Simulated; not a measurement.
# SmCa11S12, PBE: a self-consistent calculation at fixed positions

Program: an electronic-structure code (development build), plane waves with its own PAW datasets. The cell is a crystal's, with a point defect. It was generated, and needn't be a real material.

## Input

Lengths are in Å, energies in eV and positions fractional. Keys for the starting density, mixing and convergence are left out.

```yaml
crystal:
  lattice:
    - [0.0, 5.6793059, 5.6793059]
    - [5.6793059, 0.0, 5.6793059]
    - [8.51895885, 8.51895885, 0.0]
  atoms:
    - { symbol: Sm, position: [0.0, 0.0, 0.0] }
    - { symbol: Ca, position: [0.0, 0.0, 0.333333333] }
    - { symbol: Ca, position: [0.0, 0.0, 0.666666667] }
    - { symbol: Ca, position: [0.0, 0.5, 0.0] }
    - { symbol: Ca, position: [0.0, 0.5, 0.333333333] }
    - { symbol: Ca, position: [0.0, 0.5, 0.666666667] }
    - { symbol: Ca, position: [0.5, 0.0, 0.0] }
    - { symbol: Ca, position: [0.5, 0.0, 0.333333333] }
    - { symbol: Ca, position: [0.5, 0.0, 0.666666667] }
    - { symbol: Ca, position: [0.5, 0.5, 0.0] }
    - { symbol: Ca, position: [0.5, 0.5, 0.333333333] }
    - { symbol: Ca, position: [0.5, 0.5, 0.666666667] }
    - { symbol: S, position: [0.25, 0.25, 0.166666667] }
    - { symbol: S, position: [0.25, 0.25, 0.5] }
    - { symbol: S, position: [0.25, 0.25, 0.833333333] }
    - { symbol: S, position: [0.25, 0.75, 0.166666667] }
    - { symbol: S, position: [0.25, 0.75, 0.5] }
    - { symbol: S, position: [0.25, 0.75, 0.833333333] }
    - { symbol: S, position: [0.75, 0.25, 0.166666667] }
    - { symbol: S, position: [0.75, 0.25, 0.5] }
    - { symbol: S, position: [0.75, 0.25, 0.833333333] }
    - { symbol: S, position: [0.75, 0.75, 0.166666667] }
    - { symbol: S, position: [0.75, 0.75, 0.5] }
    - { symbol: S, position: [0.75, 0.75, 0.833333333] }
kpoints:
  mp_grid: { grid: [3, 3, 2], shift: [0.5, 0.5, 0.0] }
magnetization:
  spin_polarized: true
  initial_magnetization: 6.0
scf:
  occupations: { method: gaussian, width: 0.0346 }
hamiltonian:
  pseudopotentials: { kind: paw }
  xc: pbe
basis:
  ecutwfc: 420
```

## Result

- Free energy: -39106.4929 eV per cell, -1629.4372 eV per atom (its zero depends on the PAW datasets)
- Energy extrapolated to zero smearing: -39106.4894 eV per cell
- Valence electrons: 198
- k-points at the start of the run: 10 (the crystal's symmetry wasn't imposed)
- Spin: collinear
- Total spin moment of the cell: about 5.8 μB

Electrons near each atom are the smooth valence density's integral over a sphere (radii in Å: Sm 1.40, Ca 1.40, S 1.32). The spheres may overlap, only waves up to 11 Å⁻¹ are summed, and the values aren't ionic charges. The spin moments are the program's own, from other spheres that don't overlap.

| Atom | Electrons | Spin moment, μB |
|---|---|---|
| Sm 1 | 13.80 | 5.57 |
| Ca 2 | 8.48 | 0.00 |
| Ca 3 | 8.48 | 0.00 |
| Ca 4 | 8.48 | 0.01 |
| Ca 5 | 8.47 | 0.00 |
| Ca 6 | 8.47 | 0.00 |
| Ca 7 | 8.48 | 0.01 |
| Ca 8 | 8.47 | 0.00 |
| Ca 9 | 8.47 | 0.00 |
| Ca 10 | 8.48 | 0.01 |
| Ca 11 | 8.48 | 0.00 |
| Ca 12 | 8.48 | 0.00 |
| S 13 | 5.41 | 0.00 |
| S 14 | 5.40 | 0.00 |
| S 15 | 5.42 | -0.01 |
| S 16 | 5.42 | -0.01 |
| S 17 | 5.40 | 0.00 |
| S 18 | 5.42 | -0.01 |
| S 19 | 5.42 | -0.01 |
| S 20 | 5.40 | 0.00 |
| S 21 | 5.42 | -0.01 |
| S 22 | 5.42 | -0.01 |
| S 23 | 5.40 | 0.00 |
| S 24 | 5.41 | 0.00 |

Long-wave Fourier components of the smooth valence density, as its integral over the cell times exp(-iG·r), in electrons:

| h k l | d, Å | Re | Im |
|---|---|---|---|
| 0 0 1 | 9.837 | 5.58 | 0.00 |
| 1 1 1 | 6.956 | 5.24 | 0.00 |
| 0 1 1 | 6.558 | 5.15 | 0.00 |
| 0 1 0 | 6.558 | 5.17 | 0.00 |
| 1 0 0 | 6.558 | 5.16 | 0.00 |
| 1 0 1 | 6.558 | 5.15 | 0.00 |
| 1 1 2 | 5.679 | 4.94 | 0.00 |
| 1 1 0 | 5.679 | 4.92 | 0.00 |
| 0 0 2 | 4.918 | 4.68 | 0.00 |
| 0 1 2 | 4.772 | 4.55 | 0.00 |
| 0 1 -1 | 4.772 | 4.59 | 0.00 |
| 1 0 2 | 4.772 | 4.55 | 0.00 |
| 1 0 -1 | 4.772 | 4.59 | 0.00 |
| 1 1 3 | 4.016 | 4.14 | 0.00 |

This state isn't known to be the ground state. An open f shell has many self-consistent states, and a run often ends in a higher one.
